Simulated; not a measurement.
# Cl8Sr4Ti2, r2SCAN: a self-consistent calculation at fixed positions

Program: an electronic-structure code (development build), plane waves with its own PAW datasets. The cell is a known structure type with other elements put in, then strained and with its atoms displaced. It was generated, and needn't be a real material.

## Input

Lengths are in Å, energies in eV and positions fractional. Keys for the starting density, mixing and convergence are left out.

```yaml
crystal:
  lattice:
    - [7.098186, -0.110372, -0.158126]
    - [-0.190615, 13.021177, -0.056494]
    - [-0.087833, -0.01817, 4.080637]
  atoms:
    - { symbol: Cl, position: [0.251141, 0.548274, 0.012146] }
    - { symbol: Cl, position: [0.757812, 0.451146, 0.008444] }
    - { symbol: Cl, position: [0.742868, 0.952331, 0.98787] }
    - { symbol: Cl, position: [0.271594, 0.050907, 0.992184] }
    - { symbol: Cl, position: [0.132397, 0.302446, 0.492913] }
    - { symbol: Cl, position: [0.887299, 0.692807, 0.476887] }
    - { symbol: Cl, position: [0.623939, 0.199089, 0.507696] }
    - { symbol: Cl, position: [0.367057, 0.801866, 0.50864] }
    - { symbol: Sr, position: [0.420715, 0.322253, 0.001135] }
    - { symbol: Sr, position: [0.580716, 0.679622, 0.987441] }
    - { symbol: Sr, position: [0.917723, 0.174335, 0.00705] }
    - { symbol: Sr, position: [0.085493, 0.815128, 0.982513] }
    - { symbol: Ti, position: [0.011926, 0.505899, 0.508355] }
    - { symbol: Ti, position: [0.502332, 0.988353, 0.513187] }
kpoints:
  mp_grid: { grid: [3, 2, 5], shift: [0.0, 0.0, 0.0] }
magnetization:
  spin_polarized: false
scf:
  occupations: { method: fermi_dirac, width: 0.0534 }
  lower_state_search: "off"
hamiltonian:
  pseudopotentials: { kind: paw }
  xc: r2scan
basis:
  ecutwfc: 500
```

## Result

- Free energy: -27919.8018 eV per cell, -1994.2716 eV per atom (its zero depends on the PAW datasets)
- Energy extrapolated to zero smearing: -27919.7268 eV per cell
- Valence electrons: 120
- k-points at the start of the run: 16
- Spin: not polarised

Electrons near each atom are the smooth valence density's integral over a sphere (radii in Å: Cl 1.28, Sr 1.40, Ti 1.40). The spheres may overlap, only waves up to 11 Å⁻¹ are summed, and the values aren't ionic charges.

| Atom | Electrons |
|---|---|
| Cl 1 | 6.26 |
| Cl 2 | 6.24 |
| Cl 3 | 6.25 |
| Cl 4 | 6.23 |
| Cl 5 | 6.29 |
| Cl 6 | 6.31 |
| Cl 7 | 6.28 |
| Cl 8 | 6.32 |
| Sr 9 | 8.04 |
| Sr 10 | 8.04 |
| Sr 11 | 8.03 |
| Sr 12 | 8.05 |
| Ti 13 | 10.62 |
| Ti 14 | 10.63 |

Long-wave Fourier components of the smooth valence density, as its integral over the cell times exp(-iG·r), in electrons:

| h k l | d, Å | Re | Im |
|---|---|---|---|
| 0 1 0 | 13.016 | -0.41 | 1.37 |
| 1 0 0 | 7.091 | -0.79 | -1.50 |
| 0 2 0 | 6.508 | 1.72 | -0.19 |
| 1 -1 0 | 6.308 | -16.4 | 0.69 |
| 1 1 0 | 6.149 | -14.9 | 1.66 |
| 1 -2 0 | 4.869 | -8.11 | 3.28 |
| 1 2 0 | 4.723 | 6.91 | -2.14 |
| 0 3 0 | 4.339 | 0.19 | 1.80 |
| 0 0 1 | 4.077 | 6.69 | 1.63 |
| 0 1 -1 | 3.902 | 1.06 | -2.63 |
| 0 1 1 | 3.880 | -0.84 | 1.04 |
| 1 -3 0 | 3.752 | -25.5 | 2.72 |
| 1 3 0 | 3.652 | -26.1 | -0.67 |
| 1 0 -1 | 3.604 | -1.24 | 2.33 |

This state isn't known to be the ground state.
